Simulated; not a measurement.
# CZr, a composed functional: a self-consistent calculation at fixed positions

Program: an electronic-structure code (development build), plane waves with its own PAW datasets. The cell is strained, with displaced atoms. It was generated, and needn't be a real material.

## Input

Lengths are in Å, energies in eV and positions fractional. Keys for the starting density, mixing and convergence are left out.

```yaml
crystal:
  lattice:
    - [0.035275, 2.300504, 2.296711]
    - [2.310781, 0.00789, 2.324096]
    - [2.304543, 2.321652, 0.014128]
  atoms:
    - { symbol: C, position: [0.995135, 0.01484, 0.007049] }
    - { symbol: Zr, position: [0.512981, 0.483378, 0.495592] }
kpoints:
  mp_grid: { grid: [7, 7, 7], shift: [0.5, 0.5, 0.5] }
magnetization:
  spin_polarized: false
scf:
  occupations: { method: fermi_dirac, width: 0.0343 }
  lower_state_search: "off"
hamiltonian:
  pseudopotentials: { kind: paw }
  xc: { exchange: r2scan, correlation: pbesol }
basis:
  ecutwfc: 500
```

## Result

- Free energy: -4456.5737 eV per cell, -2228.2869 eV per atom (its zero depends on the PAW datasets)
- Energy extrapolated to zero smearing: -4456.5733 eV per cell
- Valence electrons: 16
- k-points at the start of the run: 172
- Spin: not polarised

Electrons near each atom are the smooth valence density's integral over a sphere (radii in Å: C 1.06, Zr 1.40). The spheres may overlap, only waves up to 11 Å⁻¹ are summed, and the values aren't ionic charges.

| Atom | Electrons |
|---|---|
| C 1 | 4.01 |
| Zr 2 | 10.40 |

Long-wave Fourier components of the smooth valence density, as its integral over the cell times exp(-iG·r), in electrons:

| h k l | d, Å | Re | Im |
|---|---|---|---|
| 1 1 1 | 2.678 | -2.97 | -0.50 |
| 0 1 0 | 2.666 | -2.93 | -0.75 |
| 0 0 1 | 2.656 | -2.94 | -0.24 |
| 1 0 0 | 2.624 | -2.87 | 0.48 |
| 1 0 1 | 2.307 | 5.85 | -0.24 |
| 1 1 0 | 2.303 | 5.83 | -0.03 |
| 0 1 1 | 2.290 | 5.70 | 0.27 |
| 1 2 1 | 1.639 | 2.50 | 0.17 |
| 1 1 2 | 1.635 | 2.50 | 0.05 |
| 0 1 -1 | 1.635 | 2.51 | 0.11 |
| 2 1 1 | 1.625 | 2.47 | -0.11 |
| 1 -1 0 | 1.615 | 2.37 | -0.26 |
| 1 0 -1 | 1.609 | 2.36 | -0.15 |
| 1 2 0 | 1.396 | -0.80 | -0.18 |

This state isn't known to be the ground state.
